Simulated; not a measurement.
# O4Pa4Br12, r2SCAN: a self-consistent calculation at fixed positions

Program: an electronic-structure code (development build), plane waves with its own PAW datasets. The cell is strained, with displaced atoms. It was generated, and needn't be a real material.

## Input

Lengths are in Å, energies in eV and positions fractional. Keys for the starting density, mixing and convergence are left out.

```yaml
crystal:
  lattice:
    - [0.006328, 7.914837, -0.030611]
    - [8.368096, -1.971799, -0.009243]
    - [3.729511, 3.994282, -8.6556]
  atoms:
    - { symbol: O, position: [0.077962, 0.465209, 0.57848] }
    - { symbol: O, position: [0.591706, 0.474515, 0.558952] }
    - { symbol: O, position: [0.423232, 0.536229, 0.422384] }
    - { symbol: O, position: [0.932286, 0.539814, 0.41572] }
    - { symbol: Pa, position: [0.251332, 0.385517, 0.687605] }
    - { symbol: Pa, position: [0.761637, 0.399945, 0.684685] }
    - { symbol: Pa, position: [0.245446, 0.618182, 0.316835] }
    - { symbol: Pa, position: [0.749568, 0.609898, 0.31721] }
    - { symbol: Br, position: [0.303741, 0.686253, 0.751239] }
    - { symbol: Br, position: [0.78233, 0.656432, 0.759123] }
    - { symbol: Br, position: [0.219789, 0.347869, 0.257826] }
    - { symbol: Br, position: [0.712959, 0.332017, 0.232195] }
    - { symbol: Br, position: [0.331568, 0.246944, 0.938619] }
    - { symbol: Br, position: [0.828453, 0.21731, 0.932881] }
    - { symbol: Br, position: [0.170139, 0.770719, 0.06603] }
    - { symbol: Br, position: [0.67086, 0.766213, 0.063352] }
    - { symbol: Br, position: [0.195549, 0.089277, 0.6425] }
    - { symbol: Br, position: [0.703518, 0.105391, 0.63836] }
    - { symbol: Br, position: [0.299074, 0.905111, 0.35152] }
    - { symbol: Br, position: [0.812532, 0.910932, 0.340473] }
kpoints:
  mp_grid: { grid: [3, 3, 2], shift: [0.5, 0.5, 0.5] }
magnetization:
  spin_polarized: false
scf:
  occupations: { method: cold, width: 0.0172 }
  lower_state_search: "off"
hamiltonian:
  pseudopotentials: { kind: paw }
  xc: r2scan
basis:
  ecutwfc: 500
```

## Result

- Free energy: -90452.9715 eV per cell, -4522.6486 eV per atom (its zero depends on the PAW datasets)
- Energy extrapolated to zero smearing: -90452.9715 eV per cell
- Valence electrons: 160
- k-points at the start of the run: 9
- Spin: not polarised

Electrons near each atom are the smooth valence density's integral over a sphere (radii in Å: O 0.95, Pa 1.40, Br 1.40). The spheres may overlap, only waves up to 11 Å⁻¹ are summed, and the values aren't ionic charges.

| Atom | Electrons |
|---|---|
| O 1 | 5.83 |
| O 2 | 5.83 |
| O 3 | 5.80 |
| O 4 | 5.85 |
| Pa 5 | 9.62 |
| Pa 6 | 9.77 |
| Pa 7 | 9.87 |
| Pa 8 | 9.81 |
| Br 9 | 6.06 |
| Br 10 | 6.19 |
| Br 11 | 6.19 |
| Br 12 | 6.10 |
| Br 13 | 6.09 |
| Br 14 | 6.10 |
| Br 15 | 6.12 |
| Br 16 | 6.11 |
| Br 17 | 6.10 |
| Br 18 | 6.11 |
| Br 19 | 6.18 |
| Br 20 | 6.14 |

Long-wave Fourier components of the smooth valence density, as its integral over the cell times exp(-iG·r), in electrons:

| h k l | d, Å | Re | Im |
|---|---|---|---|
| 0 0 1 | 8.633 | -29.7 | -1.39 |
| 0 1 0 | 7.679 | -44.6 | 1.43 |
| 0 1 1 | 7.377 | 49.2 | -0.02 |
| 1 0 1 | 7.298 | -1.16 | 1.09 |
| 1 0 0 | 6.741 | 0.94 | 0.28 |
| 1 -1 0 | 6.398 | -0.49 | -0.41 |
| 1 -1 1 | 5.488 | 0.05 | 0.62 |
| 1 1 1 | 5.112 | 3.58 | 0.41 |
| 0 1 -1 | 4.857 | -0.38 | -0.50 |
| 1 0 2 | 4.857 | 0.06 | -0.05 |
| 1 -1 -1 | 4.851 | 1.27 | 0.46 |
| 0 1 2 | 4.631 | -5.12 | -2.46 |
| 1 1 2 | 4.478 | -1.21 | 0.65 |
| 1 0 -1 | 4.382 | -0.50 | 0.75 |

This state isn't known to be the ground state.
